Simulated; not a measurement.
# Os9Gd3, revPBE: a self-consistent calculation at fixed positions

Program: an electronic-structure code (development build), plane waves with its own PAW datasets. The cell is a known structure type with other elements put in, at an estimated volume. It was generated, and needn't be a real material.

## Input

Lengths are in Å, energies in eV and positions fractional. Keys for the starting density, mixing and convergence are left out.

```yaml
crystal:
  lattice:
    - [5.319057, 0.0, 0.0]
    - [-2.659529, 4.60644, 0.0]
    - [-2.659529, 1.53548, 8.47936]
  atoms:
    - { symbol: Os, position: [0.595, 0.405, 0.246] }
    - { symbol: Os, position: [0.595, 0.944, 0.246] }
    - { symbol: Os, position: [0.056, 0.405, 0.246] }
    - { symbol: Os, position: [0.405, 0.595, 0.754] }
    - { symbol: Os, position: [0.944, 0.595, 0.754] }
    - { symbol: Os, position: [0.405, 0.056, 0.754] }
    - { symbol: Os, position: [0.334, 0.666, 0.002] }
    - { symbol: Os, position: [0.666, 0.334, 0.998] }
    - { symbol: Gd, position: [0.0, 0.0, 0.0] }
    - { symbol: Os, position: [0.5, 0.5, 0.5] }
    - { symbol: Gd, position: [0.142, 0.858, 0.426] }
    - { symbol: Gd, position: [0.858, 0.142, 0.574] }
kpoints:
  mp_grid: { grid: [4, 4, 2], shift: [0.5, 0.5, 0.5] }
magnetization:
  spin_polarized: false
scf:
  occupations: { method: fermi_dirac }
  lower_state_search: "off"
hamiltonian:
  pseudopotentials: { kind: paw }
  xc: revpbe
basis:
  ecutwfc: 420
```

## Result

- Free energy: -130543.4407 eV per cell, -10878.6201 eV per atom (its zero depends on the PAW datasets)
- Energy extrapolated to zero smearing: -130542.2723 eV per cell
- Valence electrons: 198
- k-points at the start of the run: 10
- Spin: not polarised

Electrons near each atom are the smooth valence density's integral over a sphere (radii in Å: Os 1.40, Gd 1.40). The spheres may overlap, only waves up to 11 Å⁻¹ are summed, and the values aren't ionic charges.

| Atom | Electrons |
|---|---|
| Os 1 | 15.21 |
| Os 2 | 15.21 |
| Os 3 | 15.21 |
| Os 4 | 15.21 |
| Os 5 | 15.21 |
| Os 6 | 15.21 |
| Os 7 | 15.14 |
| Os 8 | 15.14 |
| Gd 9 | 15.92 |
| Os 10 | 14.89 |
| Gd 11 | 16.03 |
| Gd 12 | 16.03 |

Long-wave Fourier components of the smooth valence density, as its integral over the cell times exp(-iG·r), in electrons:

| h k l | d, Å | Re | Im |
|---|---|---|---|
| 0 0 1 | 8.479 | 3.92 | 0.00 |
| 0 1 0 | 4.533 | -11.1 | 0.00 |
| 1 -1 -1 | 4.533 | -11.1 | 0.00 |
| 1 0 0 | 4.533 | -11.1 | 0.00 |
| 0 1 1 | 4.331 | -11.2 | 0.00 |
| 1 -1 0 | 4.331 | -11.2 | 0.00 |
| 1 0 -1 | 4.331 | -11.2 | 0.00 |
| 0 0 2 | 4.240 | -6.16 | 0.00 |
| 0 1 -1 | 3.731 | 6.22 | 0.00 |
| 1 0 1 | 3.731 | 6.22 | 0.00 |
| 1 -1 -2 | 3.731 | 6.22 | 0.00 |
| 0 1 2 | 3.415 | -0.50 | 0.00 |
| 1 -1 1 | 3.415 | -0.50 | 0.00 |
| 1 0 -2 | 3.415 | -0.50 | 0.00 |

This state isn't known to be the ground state.
